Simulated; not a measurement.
# Ge2Ru2Th, a composed functional: a self-consistent calculation at fixed positions

Program: an electronic-structure code (development build), plane waves with its own PAW datasets. The cell is a known structure type with other elements put in, at an estimated volume. It was generated, and needn't be a real material.

## Input

Lengths are in Å, energies in eV and positions fractional. Keys for the starting density, mixing and convergence are left out.

```yaml
crystal:
  lattice:
    - [0.0, 4.33604267, 0.0]
    - [4.33604267, 0.0, 0.0]
    - [2.16802134, 2.16802134, -5.03601975]
  atoms:
    - { symbol: Ge, position: [0.375, 0.375, 0.25] }
    - { symbol: Ge, position: [0.625, 0.625, 0.75] }
    - { symbol: Ru, position: [0.75, 0.25, 0.5] }
    - { symbol: Ru, position: [0.25, 0.75, 0.5] }
    - { symbol: Th, position: [0.0, 0.0, 0.0] }
kpoints:
  mp_grid: { grid: [5, 5, 4], shift: [0.0, 0.0, 0.5] }
magnetization:
  spin_polarized: false
scf:
  occupations: { method: fermi_dirac, width: 0.0733 }
  lower_state_search: "off"
hamiltonian:
  pseudopotentials: { kind: paw }
  xc: { exchange: { pbe: 0.42, rpbe: 0.58 }, correlation: pbesol }
basis:
  ecutwfc: 420
```

## Result

- Free energy: -33656.1116 eV per cell, -6731.2223 eV per atom (its zero depends on the PAW datasets)
- Energy extrapolated to zero smearing: -33656.0860 eV per cell
- Valence electrons: 72
- k-points at the start of the run: 30
- Spin: not polarised

Electrons near each atom are the smooth valence density's integral over a sphere (radii in Å: Ge 1.40, Ru 1.40, Th 1.40). The spheres may overlap, only waves up to 11 Å⁻¹ are summed, and the values aren't ionic charges.

| Atom | Electrons |
|---|---|
| Ge 1 | 13.37 |
| Ge 2 | 13.37 |
| Ru 3 | 15.26 |
| Ru 4 | 15.26 |
| Th 5 | 8.49 |

Long-wave Fourier components of the smooth valence density, as its integral over the cell times exp(-iG·r), in electrons:

| h k l | d, Å | Re | Im |
|---|---|---|---|
| 0 0 1 | 5.036 | -18.9 | 0.00 |
| 0 1 1 | 3.983 | -9.68 | 0.00 |
| 1 0 1 | 3.983 | -9.68 | 0.00 |
| 0 1 0 | 3.983 | -9.68 | 0.00 |
| 1 0 0 | 3.983 | -9.68 | 0.00 |
| 1 1 1 | 3.066 | 3.74 | 0.00 |
| 1 -1 0 | 3.066 | 3.74 | 0.00 |
| 0 1 2 | 2.655 | 15.5 | 0.00 |
| 0 1 -1 | 2.655 | 15.5 | 0.00 |
| 1 0 2 | 2.655 | 15.5 | 0.00 |
| 1 0 -1 | 2.655 | 15.5 | 0.00 |
| 1 1 2 | 2.619 | 19.5 | 0.00 |
| 1 1 0 | 2.619 | 19.6 | 0.00 |
| 1 -1 1 | 2.619 | 19.6 | 0.00 |

This state isn't known to be the ground state.
